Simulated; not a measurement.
# Hg6Lu6, LDA: a self-consistent calculation at fixed positions

Program: an electronic-structure code (development build), plane waves with its own PAW datasets. The cell is a slab in vacuum. It was generated, and needn't be a real material.

## Input

Lengths are in Å, energies in eV and positions fractional. Keys for the starting density, mixing and convergence are left out.

```yaml
crystal:
  lattice:
    - [3.631831, 0.0, 0.0]
    - [-0.007073, -3.631549, 0.0]
    - [0.0, 0.0, 28.886363]
  atoms:
    - { symbol: Hg, position: [0.049972, 0.019301, 0.09785] }
    - { symbol: Hg, position: [0.997187, 0.067556, 0.229517] }
    - { symbol: Hg, position: [0.066202, 0.964382, 0.347141] }
    - { symbol: Hg, position: [0.091495, 0.0295, 0.475555] }
    - { symbol: Hg, position: [0.042228, 0.001952, 0.589488] }
    - { symbol: Hg, position: [0.014247, 0.05356, 0.716249] }
    - { symbol: Lu, position: [0.568559, 0.536478, 0.037401] }
    - { symbol: Lu, position: [0.512523, 0.486789, 0.160776] }
    - { symbol: Lu, position: [0.545086, 0.524557, 0.283866] }
    - { symbol: Lu, position: [0.550876, 0.49745, 0.411687] }
    - { symbol: Lu, position: [0.587572, 0.512205, 0.531862] }
    - { symbol: Lu, position: [0.549793, 0.489766, 0.664665] }
kpoints:
  mp_grid: { grid: [5, 5, 1], shift: [0.5, 0.5, 0.0] }
magnetization:
  spin_polarized: false
scf:
  occupations: { method: gaussian, width: 0.1286 }
  lower_state_search: "off"
hamiltonian:
  pseudopotentials: { kind: paw }
  xc: lda
basis:
  ecutwfc: 420
```

## Result

- Free energy: -168096.1903 eV per cell, -14008.0159 eV per atom (its zero depends on the PAW datasets)
- Energy extrapolated to zero smearing: -168096.1509 eV per cell
- Valence electrons: 270
- k-points at the start of the run: 13
- Spin: not polarised

Electrons near each atom are the smooth valence density's integral over a sphere (radii in Å: Hg 1.40, Lu 1.40). The spheres may overlap, only waves up to 11 Å⁻¹ are summed, and the values aren't ionic charges.

| Atom | Electrons |
|---|---|
| Hg 1 | 18.77 |
| Hg 2 | 18.77 |
| Hg 3 | 18.72 |
| Hg 4 | 18.78 |
| Hg 5 | 18.70 |
| Hg 6 | 18.65 |
| Lu 7 | 22.74 |
| Lu 8 | 22.79 |
| Lu 9 | 22.87 |
| Lu 10 | 22.79 |
| Lu 11 | 22.88 |
| Lu 12 | 22.83 |

Long-wave Fourier components of the smooth valence density, as its integral over the cell times exp(-iG·r), in electrons:

| h k l | d, Å | Re | Im |
|---|---|---|---|
| 0 0 1 | 28.886 | -59.3 | -58.4 |
| 0 0 2 | 14.443 | 0.76 | -56.9 |
| 0 0 3 | 9.629 | 17.5 | -18.8 |
| 0 0 4 | 7.222 | 7.27 | -1.15 |
| 0 0 5 | 5.777 | -24.4 | -15.1 |
| 0 0 6 | 4.814 | 3.10 | -27.9 |
| 0 0 7 | 4.127 | 18.8 | 8.33 |
| 1 0 0 | 3.632 | -24.7 | 13.4 |
| 0 1 0 | 3.631 | -29.0 | -6.53 |
| 0 0 8 | 3.611 | -13.3 | -27.2 |
| 1 0 1 | 3.603 | -4.22 | 15.5 |
| 1 0 -1 | 3.603 | -3.04 | -14.6 |
| 0 1 1 | 3.603 | -0.07 | 16.4 |
| 0 1 -1 | 3.603 | -6.41 | -12.6 |

This state isn't known to be the ground state.
